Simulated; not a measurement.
# Hf6I4Al4, r2SCAN: a self-consistent calculation at fixed positions

Program: an electronic-structure code (development build), plane waves with its own PAW datasets. The cell is a known structure type with other elements put in, at an estimated volume. It was generated, and needn't be a real material.

## Input

Lengths are in Å, energies in eV and positions fractional. Keys for the starting density, mixing and convergence are left out.

```yaml
crystal:
  lattice:
    - [0.0, 4.076108, 0.0]
    - [9.322953, -2.038054, 0.0]
    - [-3.267766, 2.038054, -9.939474]
  atoms:
    - { symbol: Hf, position: [0.46514, 0.62301, 0.69273] }
    - { symbol: Hf, position: [0.53486, 0.37699, 0.30727] }
    - { symbol: Hf, position: [0.24647, 0.69014, 0.1972] }
    - { symbol: Hf, position: [0.75353, 0.30986, 0.8028] }
    - { symbol: Hf, position: [0.16911, 0.94808, 0.60986] }
    - { symbol: Hf, position: [0.83089, 0.05192, 0.39014] }
    - { symbol: I, position: [0.85845, 0.65895, 0.94205] }
    - { symbol: I, position: [0.14155, 0.34105, 0.05795] }
    - { symbol: I, position: [0.57512, 0.98194, 0.8317] }
    - { symbol: I, position: [0.42488, 0.01806, 0.1683] }
    - { symbol: Al, position: [0.66024, 0.73568, 0.4152] }
    - { symbol: Al, position: [0.33976, 0.26432, 0.5848] }
    - { symbol: Al, position: [0.07309, 0.61488, 0.4687] }
    - { symbol: Al, position: [0.92691, 0.38512, 0.5313] }
kpoints:
  mp_grid: { grid: [5, 2, 2], shift: [0.0, 0.5, 0.0] }
magnetization:
  spin_polarized: false
scf:
  occupations: { method: fermi_dirac }
  lower_state_search: "off"
hamiltonian:
  pseudopotentials: { kind: paw }
  xc: r2scan
basis:
  ecutwfc: 500
```

## Result

- Free energy: -126673.2457 eV per cell, -9048.0890 eV per atom (its zero depends on the PAW datasets)
- Energy extrapolated to zero smearing: -126673.0850 eV per cell
- Valence electrons: 236
- k-points at the start of the run: 10
- Spin: not polarised

Electrons near each atom are the smooth valence density's integral over a sphere (radii in Å: Hf 1.40, I 1.40, Al 1.40). The spheres may overlap, only waves up to 11 Å⁻¹ are summed, and the values aren't ionic charges.

| Atom | Electrons |
|---|---|
| Hf 1 | 23.65 |
| Hf 2 | 23.65 |
| Hf 3 | 23.66 |
| Hf 4 | 23.66 |
| Hf 5 | 23.68 |
| Hf 6 | 23.68 |
| I 7 | 15.11 |
| I 8 | 15.11 |
| I 9 | 15.14 |
| I 10 | 15.14 |
| Al 11 | 2.18 |
| Al 12 | 2.18 |
| Al 13 | 2.33 |
| Al 14 | 2.33 |

Long-wave Fourier components of the smooth valence density, as its integral over the cell times exp(-iG·r), in electrons:

| h k l | d, Å | Re | Im |
|---|---|---|---|
| 0 0 1 | 9.940 | -3.78 | 0.00 |
| 0 1 0 | 8.857 | 3.42 | 0.00 |
| 0 1 -1 | 7.962 | -17.4 | 0.00 |
| 0 1 1 | 5.777 | -32.4 | 0.00 |
| 0 1 -2 | 5.061 | -20.6 | 0.00 |
| 0 0 2 | 4.970 | -48.0 | 0.00 |
| 0 2 -1 | 4.616 | -30.4 | 0.00 |
| 0 2 0 | 4.428 | 16.0 | 0.00 |
| 0 2 -2 | 3.981 | 15.9 | 0.00 |
| 1 0 0 | 3.949 | -24.1 | 0.00 |
| 1 -1 1 | 3.949 | -24.1 | 0.00 |
| 0 1 2 | 3.851 | 51.5 | 0.00 |
| 1 0 1 | 3.844 | -20.9 | 0.00 |
| 1 -1 0 | 3.844 | -20.9 | 0.00 |

This state isn't known to be the ground state.
